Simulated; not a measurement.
# F6O4H2Cs2, r2SCAN: a self-consistent calculation at fixed positions

Program: an electronic-structure code (development build), plane waves with its own PAW datasets. The cell is a known structure type with other elements put in, at an estimated volume. It was generated, and needn't be a real material.

## Input

Lengths are in Å, energies in eV and positions fractional. Keys for the starting density, mixing and convergence are left out.

```yaml
crystal:
  lattice:
    - [0.0, 6.345528, 0.0]
    - [5.397187, 0.0, 0.0]
    - [2.698594, 3.172764, -6.940083]
  atoms:
    - { symbol: F, position: [0.5, 0.5, 0.5] }
    - { symbol: F, position: [0.5, 0.0, 0.5] }
    - { symbol: O, position: [0.313, 0.304, 0.874] }
    - { symbol: O, position: [0.313, 0.822, 0.874] }
    - { symbol: O, position: [0.687, 0.178, 0.126] }
    - { symbol: O, position: [0.687, 0.696, 0.126] }
    - { symbol: H, position: [0.3864, 0.1364, 0.7272] }
    - { symbol: H, position: [0.6136, 0.8636, 0.2728] }
    - { symbol: F, position: [0.698, 0.161, 0.678] }
    - { symbol: F, position: [0.124, 0.161, 0.678] }
    - { symbol: F, position: [0.302, 0.839, 0.322] }
    - { symbol: F, position: [0.876, 0.839, 0.322] }
    - { symbol: Cs, position: [0.8808, 0.6308, 0.7384] }
    - { symbol: Cs, position: [0.1192, 0.3692, 0.2616] }
kpoints:
  mp_grid: { grid: [3, 4, 3], shift: [0.0, 0.5, 0.5] }
magnetization:
  spin_polarized: false
scf:
  occupations: { method: fermi_dirac, width: 0.1319 }
  lower_state_search: "off"
hamiltonian:
  pseudopotentials: { kind: paw }
  xc: r2scan
basis:
  ecutwfc: 500
```

## Result

- Free energy: -18503.9743 eV per cell, -1321.7124 eV per atom (its zero depends on the PAW datasets)
- Energy extrapolated to zero smearing: -18503.1207 eV per cell
- Valence electrons: 86
- k-points at the start of the run: 12
- Spin: not polarised

Electrons near each atom are the smooth valence density's integral over a sphere (radii in Å: F 0.96, O 0.95, H 0.66, Cs 1.40). The spheres may overlap, only waves up to 11 Å⁻¹ are summed, and the values aren't ionic charges.

| Atom | Electrons |
|---|---|
| F 1 | 6.39 |
| F 2 | 6.39 |
| O 3 | 5.11 |
| O 4 | 5.11 |
| O 5 | 5.11 |
| O 6 | 5.11 |
| H 7 | 0.33 |
| H 8 | 0.33 |
| F 9 | 6.48 |
| F 10 | 6.48 |
| F 11 | 6.48 |
| F 12 | 6.48 |
| Cs 13 | 6.67 |
| Cs 14 | 6.67 |

Long-wave Fourier components of the smooth valence density, as its integral over the cell times exp(-iG·r), in electrons:

| h k l | d, Å | Re | Im |
|---|---|---|---|
| 0 0 1 | 6.940 | -10.6 | 0.00 |
| 1 0 0 | 5.771 | -8.14 | 0.00 |
| 1 0 1 | 5.771 | 8.14 | 0.00 |
| 0 1 1 | 5.030 | 7.82 | 0.00 |
| 0 1 0 | 5.030 | 7.82 | 0.00 |
| 1 0 -1 | 3.739 | -0.44 | 0.00 |
| 1 0 2 | 3.739 | 0.44 | 0.00 |
| 1 1 0 | 3.537 | -4.75 | 0.00 |
| 1 1 2 | 3.537 | 4.75 | 0.00 |
| 1 -1 1 | 3.537 | 4.75 | 0.00 |
| 1 -1 -1 | 3.537 | -4.75 | 0.00 |
| 0 1 2 | 3.513 | -17.4 | 0.00 |
| 0 1 -1 | 3.513 | -17.4 | 0.00 |
| 0 0 2 | 3.470 | -11.6 | 0.00 |

This state isn't known to be the ground state.
